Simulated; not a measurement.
# As2Mo2C3, a composed functional: a self-consistent calculation at fixed positions

Program: an electronic-structure code (development build), plane waves with its own PAW datasets. The cell is a known structure type with other elements put in, at an estimated volume. It was generated, and needn't be a real material.

## Input

Lengths are in Å, energies in eV and positions fractional. Keys for the starting density, mixing and convergence are left out.

```yaml
crystal:
  lattice:
    - [0.0, 3.196816, 0.0]
    - [5.650962, -1.598408, 0.0]
    - [2.150946, 0.0, -5.040382]
  atoms:
    - { symbol: As, position: [0.39147, 0.78294, 0.81937] }
    - { symbol: As, position: [0.60853, 0.21706, 0.18063] }
    - { symbol: Mo, position: [0.15766, 0.31532, 0.6741] }
    - { symbol: Mo, position: [0.84234, 0.68468, 0.3259] }
    - { symbol: C, position: [0.2512, 0.5024, 0.268] }
    - { symbol: C, position: [0.7488, 0.4976, 0.732] }
    - { symbol: C, position: [0.0, 0.0, 0.0] }
kpoints:
  mp_grid: { grid: [4, 2, 2], shift: [0, 0, 0] }
magnetization:
  spin_polarized: false
scf:
  occupations: { method: cold, width: 0.0506 }
hamiltonian:
  pseudopotentials: { kind: paw }
  xc:
    exchange: hjs_pbesol
    correlation: pbesol
    exx: { coeff: 0.341, omega: 0.215 }
basis:
  ecutwfc: 420
```

## Result

The hybrid ran on the mesh above. Its free energy and density were then corrected to a 6×4×4 mesh, by adding the change that a PBEsol run showed between the two meshes.

- Free energy: -20243.4705 eV per cell, -2891.9244 eV per atom (its zero depends on the PAW datasets)
- Valence electrons: 70
- k-points at the start of the run: 12
- Spin: not polarised

Electrons near each atom are the smooth valence density's integral over a sphere (radii in Å: As 1.40, Mo 1.40, C 1.06). The spheres may overlap, only waves up to 11 Å⁻¹ are summed, and the values aren't ionic charges.

| Atom | Electrons |
|---|---|
| As 1 | 13.76 |
| As 2 | 13.76 |
| Mo 3 | 13.47 |
| Mo 4 | 13.47 |
| C 5 | 4.05 |
| C 6 | 4.05 |
| C 7 | 3.93 |

Long-wave Fourier components of the smooth valence density, as its integral over the cell times exp(-iG·r), in electrons:

| h k l | d, Å | Re | Im |
|---|---|---|---|
| 0 1 0 | 5.197 | -7.10 | 0.00 |
| 0 0 1 | 5.040 | 3.07 | 0.00 |
| 0 1 1 | 4.642 | 5.62 | 0.00 |
| 0 1 -1 | 3.067 | 12.6 | 0.00 |
| 1 0 0 | 3.056 | -4.63 | 0.00 |
| 1 -1 0 | 3.056 | -4.63 | 0.00 |
| 0 2 1 | 2.800 | -17.7 | 0.00 |
| 1 0 1 | 2.758 | 9.40 | 0.00 |
| 1 -1 -1 | 2.758 | 9.40 | 0.00 |
| 0 1 2 | 2.726 | -17.2 | 0.00 |
| 0 2 0 | 2.599 | -19.2 | 0.00 |
| 0 0 2 | 2.520 | -20.3 | 0.00 |
| 1 0 -1 | 2.489 | -22.3 | 0.00 |
| 1 -1 1 | 2.489 | -22.3 | 0.00 |

This state isn't known to be the ground state.
